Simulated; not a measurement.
# PGeCaZn2, r2SCAN: a self-consistent calculation at fixed positions

Program: an electronic-structure code (development build), plane waves with its own PAW datasets. The cell is a crystal's, with a point defect. It was generated, and needn't be a real material.

## Input

Lengths are in Å, energies in eV and positions fractional. Keys for the starting density, mixing and convergence are left out.

```yaml
crystal:
  lattice:
    - [-0.073872, 4.221332, 0.108358]
    - [4.121806, -0.073872, -0.016343]
    - [2.045026, 1.9341, -5.553925]
  atoms:
    - { symbol: P, position: [0.375938, 0.352017, 0.272786] }
    - { symbol: Ge, position: [0.562842, 0.548887, 0.794627] }
    - { symbol: Ca, position: [0.919178, 0.997593, 0.013026] }
    - { symbol: Zn, position: [0.752428, 0.246539, 0.495017] }
    - { symbol: Zn, position: [0.225938, 0.732397, 0.532856] }
kpoints:
  mp_grid: { grid: [5, 5, 3], shift: [0.5, 0.0, 0.0] }
magnetization:
  spin_polarized: false
scf:
  occupations: { method: fermi_dirac, width: 0.0184 }
  lower_state_search: "off"
hamiltonian:
  pseudopotentials: { kind: paw }
  xc: r2scan
basis:
  ecutwfc: 500
```

## Result

- Free energy: -13536.7635 eV per cell, -2707.3527 eV per atom (its zero depends on the PAW datasets)
- Energy extrapolated to zero smearing: -13536.7627 eV per cell
- Valence electrons: 53
- k-points at the start of the run: 38
- Spin: not polarised

Electrons near each atom are the smooth valence density's integral over a sphere (radii in Å: P 1.39, Ge 1.40, Ca 1.40, Zn 1.40). The spheres may overlap, only waves up to 11 Å⁻¹ are summed, and the values aren't ionic charges.

| Atom | Electrons |
|---|---|
| P 1 | 4.57 |
| Ge 2 | 13.05 |
| Ca 3 | 8.39 |
| Zn 4 | 11.34 |
| Zn 5 | 11.33 |

Long-wave Fourier components of the smooth valence density, as its integral over the cell times exp(-iG·r), in electrons:

| h k l | d, Å | Re | Im |
|---|---|---|---|
| 0 0 1 | 5.594 | -10.1 | 9.46 |
| 1 0 0 | 4.012 | -4.84 | 5.77 |
| 1 0 1 | 3.881 | -1.81 | -3.61 |
| 0 1 1 | 3.874 | -2.80 | -7.70 |
| 0 1 0 | 3.858 | -6.33 | 1.17 |
| 1 -1 0 | 2.999 | -0.58 | 1.49 |
| 1 1 1 | 2.896 | -2.16 | 6.80 |
| 1 0 -1 | 2.866 | 3.58 | 10.9 |
| 0 0 2 | 2.797 | 11.3 | 1.81 |
| 0 1 2 | 2.774 | 15.4 | -7.29 |
| 0 1 -1 | 2.756 | 9.29 | 9.39 |
| 1 0 2 | 2.726 | 8.90 | -4.76 |
| 1 -1 -1 | 2.689 | 21.6 | -3.34 |
| 1 1 0 | 2.604 | 26.1 | 0.03 |

This state isn't known to be the ground state.
